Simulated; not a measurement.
# Ge6Ca10, LDA: a self-consistent calculation at fixed positions

Program: an electronic-structure code (development build), plane waves with its own PAW datasets. The cell is strained, with displaced atoms. It was generated, and needn't be a real material.

## Input

Lengths are in Å, energies in eV and positions fractional. Keys for the starting density, mixing and convergence are left out.

```yaml
crystal:
  lattice:
    - [-0.035668, 7.527043, 0.019781]
    - [7.450997, -0.035668, 0.03643]
    - [3.672524, 3.726607, -7.173654]
  atoms:
    - { symbol: Ge, position: [0.270764, 0.231015, 0.480735] }
    - { symbol: Ge, position: [0.750968, 0.779271, 0.476944] }
    - { symbol: Ca, position: [0.802232, 0.284819, 0.736862] }
    - { symbol: Ca, position: [0.345647, 0.457018, 0.703193] }
    - { symbol: Ca, position: [0.480583, 0.991029, 0.707808] }
    - { symbol: Ca, position: [0.93726, 0.821805, 0.735917] }
    - { symbol: Ca, position: [0.714833, 0.528491, 0.287123] }
    - { symbol: Ca, position: [0.150373, 0.687685, 0.286785] }
    - { symbol: Ca, position: [0.04669, 0.192508, 0.285716] }
    - { symbol: Ca, position: [0.560138, 0.015466, 0.272863] }
    - { symbol: Ge, position: [0.897433, 0.380898, 0.025862] }
    - { symbol: Ge, position: [0.381548, 0.135382, 0.018322] }
    - { symbol: Ge, position: [0.138299, 0.594255, 0.971558] }
    - { symbol: Ge, position: [0.610524, 0.856416, 0.006822] }
    - { symbol: Ca, position: [0.029304, 0.996978, 0.974184] }
    - { symbol: Ca, position: [0.520658, 0.498013, 0.986712] }
kpoints:
  mp_grid: { grid: [3, 3, 3], shift: [0.5, 0.5, 0.5] }
magnetization:
  spin_polarized: false
scf:
  occupations: { method: methfessel_paxton, width: 0.0223 }
  lower_state_search: "off"
hamiltonian:
  pseudopotentials: { kind: paw }
  xc: lda
basis:
  ecutwfc: 420
```

## Result

- Free energy: -43029.6891 eV per cell, -2689.3556 eV per atom (its zero depends on the PAW datasets)
- Energy extrapolated to zero smearing: -43029.6891 eV per cell
- Valence electrons: 184
- k-points at the start of the run: 14
- Spin: not polarised

Electrons near each atom are the smooth valence density's integral over a sphere (radii in Å: Ge 1.40, Ca 1.40). The spheres may overlap, only waves up to 11 Å⁻¹ are summed, and the values aren't ionic charges.

| Atom | Electrons |
|---|---|
| Ge 1 | 12.84 |
| Ge 2 | 12.91 |
| Ca 3 | 8.48 |
| Ca 4 | 8.52 |
| Ca 5 | 8.52 |
| Ca 6 | 8.58 |
| Ca 7 | 8.54 |
| Ca 8 | 8.47 |
| Ca 9 | 8.56 |
| Ca 10 | 8.54 |
| Ge 11 | 13.31 |
| Ge 12 | 13.12 |
| Ge 13 | 13.32 |
| Ge 14 | 13.11 |
| Ca 15 | 8.55 |
| Ca 16 | 8.60 |

Long-wave Fourier components of the smooth valence density, as its integral over the cell times exp(-iG·r), in electrons:

| h k l | d, Å | Re | Im |
|---|---|---|---|
| 0 0 1 | 7.201 | 29.8 | -3.17 |
| 1 0 0 | 6.685 | -1.81 | 2.52 |
| 1 0 1 | 6.656 | 3.09 | -5.13 |
| 0 1 0 | 6.644 | 2.35 | -3.14 |
| 0 1 1 | 6.591 | -6.82 | 0.10 |
| 1 -1 0 | 5.321 | 5.29 | 0.59 |
| 1 1 1 | 5.270 | -5.49 | 5.01 |
| 1 -1 1 | 4.286 | -30.3 | 4.01 |
| 1 1 0 | 4.275 | -34.9 | 3.22 |
| 1 -1 -1 | 4.273 | -27.4 | 0.47 |
| 1 1 2 | 4.231 | -35.5 | -1.98 |
| 1 0 -1 | 4.058 | 0.13 | 0.82 |
| 0 1 -1 | 4.054 | -5.46 | -0.92 |
| 1 0 2 | 4.038 | -3.21 | 1.86 |

This state isn't known to be the ground state.
